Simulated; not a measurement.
# Tl2Ni4O4, r2SCAN: a self-consistent calculation at fixed positions

Program: an electronic-structure code (development build), plane waves with its own PAW datasets. The cell is a known structure type with other elements put in, then strained and with its atoms displaced. It was generated, and needn't be a real material.

## Input

Lengths are in Å, energies in eV and positions fractional. Keys for the starting density, mixing and convergence are left out.

```yaml
crystal:
  lattice:
    - [-0.001824, 5.850138, -0.058097]
    - [5.347541, -0.001665, 0.008147]
    - [2.666249, 2.967262, -4.272679]
  atoms:
    - { symbol: Tl, position: [0.371022, 0.094031, 0.787199] }
    - { symbol: Tl, position: [0.645703, 0.895901, 0.213493] }
    - { symbol: Ni, position: [0.506816, 0.49544, 0.993124] }
    - { symbol: Ni, position: [0.98559, 0.47813, 0.015894] }
    - { symbol: O, position: [0.835699, 0.297928, 0.39675] }
    - { symbol: O, position: [0.282079, 0.31837, 0.399486] }
    - { symbol: O, position: [0.187548, 0.698546, 0.595719] }
    - { symbol: O, position: [0.747891, 0.690313, 0.603907] }
    - { symbol: Ni, position: [0.988647, 0.004053, 0.497272] }
    - { symbol: Ni, position: [0.990311, 0.521926, 0.504026] }
kpoints:
  mp_grid: { grid: [4, 4, 4], shift: [0.5, 0.0, 0.0] }
magnetization:
  spin_polarized: false
scf:
  occupations: { method: fermi_dirac }
  lower_state_search: "off"
hamiltonian:
  pseudopotentials: { kind: paw }
  xc: r2scan
basis:
  ecutwfc: 500
```

## Result

- Free energy: -48568.0601 eV per cell, -4856.8060 eV per atom (its zero depends on the PAW datasets)
- Energy extrapolated to zero smearing: -48567.9798 eV per cell
- Valence electrons: 122
- k-points at the start of the run: 32
- Spin: not polarised

Electrons near each atom are the smooth valence density's integral over a sphere (radii in Å: Tl 1.40, Ni 1.38, O 0.95). The spheres may overlap, only waves up to 11 Å⁻¹ are summed, and the values aren't ionic charges.

| Atom | Electrons |
|---|---|
| Tl 1 | 11.30 |
| Tl 2 | 11.27 |
| Ni 3 | 18.72 |
| Ni 4 | 18.67 |
| O 5 | 5.89 |
| O 6 | 5.74 |
| O 7 | 5.75 |
| O 8 | 5.98 |
| Ni 9 | 18.30 |
| Ni 10 | 18.71 |

Long-wave Fourier components of the smooth valence density, as its integral over the cell times exp(-iG·r), in electrons:

| h k l | d, Å | Re | Im |
|---|---|---|---|
| 1 0 1 | 4.863 | -23.8 | -2.21 |
| 1 0 0 | 4.773 | 22.5 | 4.58 |
| 0 1 0 | 4.532 | -22.9 | -0.30 |
| 0 1 1 | 4.519 | -22.8 | -3.71 |
| 0 0 1 | 4.247 | -12.3 | -0.88 |
| 1 -1 0 | 3.948 | -1.56 | -1.57 |
| 1 1 1 | 3.946 | 0.20 | -4.93 |
| 2 0 1 | 2.925 | 2.88 | -4.06 |
| 1 -1 1 | 2.915 | 15.2 | 1.16 |
| 1 1 2 | 2.907 | 14.6 | 3.78 |
| 1 1 0 | 2.875 | -13.7 | -0.75 |
| 1 -1 -1 | 2.869 | -15.3 | 0.55 |
| 0 2 1 | 2.674 | 28.5 | 8.35 |
| 1 0 2 | 2.569 | 37.1 | -1.83 |

This state isn't known to be the ground state.
